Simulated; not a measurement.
# O6Ge2Nd2, PBE: a self-consistent calculation at fixed positions

Program: an electronic-structure code (development build), plane waves with its own PAW datasets. The cell is a known structure type with other elements put in, at an estimated volume. It was generated, and needn't be a real material.

## Input

Lengths are in Å, energies in eV and positions fractional. Keys for the starting density, mixing and convergence are left out.

```yaml
crystal:
  lattice:
    - [5.26489294, 0.0, 0.0]
    - [0.0, 9.32324677, 0.0]
    - [0.0, 0.0, 3.21377795]
  atoms:
    - { symbol: O, position: [0.807, 0.153, 0.5] }
    - { symbol: O, position: [0.193, 0.653, 0.5] }
    - { symbol: O, position: [0.302, 0.0, 0.0] }
    - { symbol: O, position: [0.698, 0.5, 0.0] }
    - { symbol: Ge, position: [0.08, 0.0, 0.5] }
    - { symbol: Ge, position: [0.92, 0.5, 0.5] }
    - { symbol: Nd, position: [0.5, 0.25, 0.0] }
    - { symbol: Nd, position: [0.5, 0.75, 0.0] }
    - { symbol: O, position: [0.807, 0.847, 0.5] }
    - { symbol: O, position: [0.193, 0.347, 0.5] }
kpoints:
  mp_grid: { grid: [4, 2, 6], shift: [0.5, 0.0, 0.0] }
magnetization:
  spin_polarized: true
scf:
  occupations: { method: fermi_dirac }
hamiltonian:
  pseudopotentials: { kind: paw }
  xc: pbe
basis:
  ecutwfc: 420
```

## Result

- Free energy: -26660.0632 eV per cell, -2666.0063 eV per atom (its zero depends on the PAW datasets)
- Energy extrapolated to zero smearing: -26659.9739 eV per cell
- Valence electrons: 92
- k-points at the start of the run: 16
- Spin: collinear
- Total spin moment of the cell: about 6.3 μB

Electrons near each atom are the smooth valence density's integral over a sphere (radii in Å: O 0.95, Ge 1.40, Nd 1.40). The spheres may overlap, only waves up to 11 Å⁻¹ are summed, and the values aren't ionic charges. The spin moments are the program's own, from other spheres that don't overlap.

| Atom | Electrons | Spin moment, μB |
|---|---|---|
| O 1 | 5.57 | -0.04 |
| O 2 | 5.57 | -0.04 |
| O 3 | 5.65 | -0.01 |
| O 4 | 5.65 | -0.01 |
| Ge 5 | 13.13 | 0.00 |
| Ge 6 | 13.13 | 0.00 |
| Nd 7 | 11.52 | 3.04 |
| Nd 8 | 11.52 | 3.04 |
| O 9 | 5.57 | -0.04 |
| O 10 | 5.57 | -0.04 |

Long-wave Fourier components of the smooth valence density, as its integral over the cell times exp(-iG·r), in electrons:

| h k l | d, Å | Re | Im |
|---|---|---|---|
| 1 0 0 | 5.265 | 4.30 | 0.00 |
| 0 2 0 | 4.662 | 6.64 | 0.00 |
| 1 1 0 | 4.584 | 0.00 | -9.34 |
| 1 -1 0 | 4.584 | 0.00 | -9.34 |
| 1 2 0 | 3.490 | 27.8 | 0.00 |
| 1 -2 0 | 3.490 | 27.8 | 0.00 |
| 0 0 1 | 3.214 | -14.9 | 0.00 |
| 1 0 1 | 2.743 | -36.2 | 0.00 |
| 1 0 -1 | 2.743 | -36.2 | 0.00 |
| 1 3 0 | 2.676 | 0.00 | -31.6 |
| 1 -3 0 | 2.676 | 0.00 | -31.6 |
| 0 2 1 | 2.646 | -15.1 | 0.00 |
| 0 2 -1 | 2.646 | -15.1 | 0.00 |
| 2 0 0 | 2.632 | 1.62 | 0.00 |

This state isn't known to be the ground state. An open f shell has many self-consistent states, and a run often ends in a higher one.
